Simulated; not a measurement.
# Na4Ag2Sb2, a composed functional: a self-consistent calculation at fixed positions

Program: an electronic-structure code (development build), plane waves with its own PAW datasets. The cell is strained, with displaced atoms. It was generated, and needn't be a real material.

## Input

Lengths are in Å, energies in eV and positions fractional. Keys for the starting density, mixing and convergence are left out.

```yaml
crystal:
  lattice:
    - [4.614855, 3.933106, 0.005613]
    - [4.617655, -3.936397, -0.010587]
    - [0.00309, -0.011833, -5.738819]
  atoms:
    - { symbol: Na, position: [0.720163, 0.931692, 0.796543] }
    - { symbol: Na, position: [0.276515, 0.038488, 0.216277] }
    - { symbol: Na, position: [0.984784, 0.668863, 0.292874] }
    - { symbol: Na, position: [0.081489, 0.322518, 0.791613] }
    - { symbol: Ag, position: [0.528564, 0.446915, 0.983195] }
    - { symbol: Ag, position: [0.509658, 0.496399, 0.506896] }
    - { symbol: Sb, position: [0.223101, 0.76849, 0.763429] }
    - { symbol: Sb, position: [0.81884, 0.178868, 0.274108] }
kpoints:
  mp_grid: { grid: [3, 3, 3], shift: [0.0, 0.0, 0.0] }
magnetization:
  spin_polarized: false
scf:
  occupations: { method: gaussian, width: 0.0543 }
  lower_state_search: "off"
hamiltonian:
  pseudopotentials: { kind: paw }
  xc: { exchange: r2scan, correlation: pbe }
basis:
  ecutwfc: 500
```

## Result

- Free energy: -34162.0656 eV per cell, -4270.2582 eV per atom (its zero depends on the PAW datasets)
- Energy extrapolated to zero smearing: -34162.0656 eV per cell
- Valence electrons: 104
- k-points at the start of the run: 14
- Spin: not polarised

Electrons near each atom are the smooth valence density's integral over a sphere (radii in Å: Na 1.40, Ag 1.40, Sb 1.40). The spheres may overlap, only waves up to 11 Å⁻¹ are summed, and the values aren't ionic charges.

| Atom | Electrons |
|---|---|
| Na 1 | 8.23 |
| Na 2 | 8.28 |
| Na 3 | 8.24 |
| Na 4 | 8.25 |
| Ag 5 | 18.07 |
| Ag 6 | 18.08 |
| Sb 7 | 13.22 |
| Sb 8 | 13.19 |

Long-wave Fourier components of the smooth valence density, as the integral over the cell of the density times exp(-iG·r), in electrons:

| h k l | d, Å | Re | Im |
|---|---|---|---|
| 0 1 0 | 5.991 | -18.2 | -3.53 |
| 1 0 0 | 5.987 | -13.8 | -0.16 |
| 0 0 1 | 5.739 | 3.00 | 2.46 |
| 1 1 0 | 4.616 | 37.0 | 3.81 |
| 0 1 1 | 4.152 | -8.74 | -11.0 |
| 1 0 -1 | 4.148 | -12.0 | 4.74 |
| 1 0 1 | 4.138 | 9.60 | -7.27 |
| 0 1 -1 | 4.136 | 16.4 | 0.85 |
| 1 -1 0 | 3.935 | 9.95 | -2.73 |
| 1 1 1 | 3.599 | -6.11 | -0.34 |
| 1 1 -1 | 3.595 | -0.07 | 1.19 |
| 1 -1 -1 | 3.252 | 14.8 | -5.57 |
| 1 -1 1 | 3.239 | -15.1 | -0.03 |
| 0 2 0 | 2.996 | 11.2 | 5.09 |

This state isn't known to be the ground state.
